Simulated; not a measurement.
# AgZn, a composed functional: a self-consistent calculation at fixed positions

Program: an electronic-structure code (development build), plane waves with its own PAW datasets. The cell is a known structure type with other elements put in, at an estimated volume. It was generated, and needn't be a real material.

## Input

Lengths are in Å, energies in eV and positions fractional. Keys for the starting density, mixing and convergence are left out.

```yaml
crystal:
  lattice:
    - [3.141593, 0.0, 0.0]
    - [0.0, 3.141593, 0.0]
    - [0.0, 0.0, 3.141593]
  atoms:
    - { symbol: Ag, position: [0.0, 0.0, 0.0] }
    - { symbol: Zn, position: [0.5, 0.5, 0.5] }
kpoints:
  mp_grid: { grid: [6, 6, 6], shift: [0.0, 0.0, 0.0] }
magnetization:
  spin_polarized: false
scf:
  occupations: { method: gaussian, width: 0.1009 }
  lower_state_search: "off"
hamiltonian:
  pseudopotentials: { kind: paw }
  xc: { exchange: { b88: 0.38, pbe: 0.62 }, correlation: pbesol }
basis:
  ecutwfc: 420
```

## Result

- Free energy: -10934.4390 eV per cell, -5467.2195 eV per atom (its zero depends on the PAW datasets)
- Energy extrapolated to zero smearing: -10934.4359 eV per cell
- Valence electrons: 31
- k-points at the start of the run: 20
- Spin: not polarised

Electrons near each atom are the smooth valence density's integral over a sphere (radii in Å: Ag 1.40, Zn 1.40). The spheres may overlap, only waves up to 11 Å⁻¹ are summed, and the values aren't ionic charges.

| Atom | Electrons |
|---|---|
| Ag 1 | 18.20 |
| Zn 2 | 11.40 |

Long-wave Fourier components of the smooth valence density, as its integral over the cell times exp(-iG·r), in electrons:

| h k l | d, Å | Re | Im |
|---|---|---|---|
| 0 0 1 | 3.142 | 4.40 | 0.00 |
| 0 1 0 | 3.142 | 4.40 | 0.00 |
| 1 0 0 | 3.142 | 4.40 | 0.00 |
| 0 1 1 | 2.221 | 16.4 | 0.00 |
| 0 1 -1 | 2.221 | 16.4 | 0.00 |
| 1 0 1 | 2.221 | 16.4 | 0.00 |
| 1 0 -1 | 2.221 | 16.4 | 0.00 |
| 1 1 0 | 2.221 | 16.4 | 0.00 |
| 1 -1 0 | 2.221 | 16.4 | 0.00 |
| 1 1 1 | 1.814 | 1.35 | 0.00 |
| 1 1 -1 | 1.814 | 1.35 | 0.00 |
| 1 -1 1 | 1.814 | 1.35 | 0.00 |
| 1 -1 -1 | 1.814 | 1.35 | 0.00 |
| 0 0 2 | 1.571 | 10.7 | 0.00 |

This state isn't known to be the ground state.
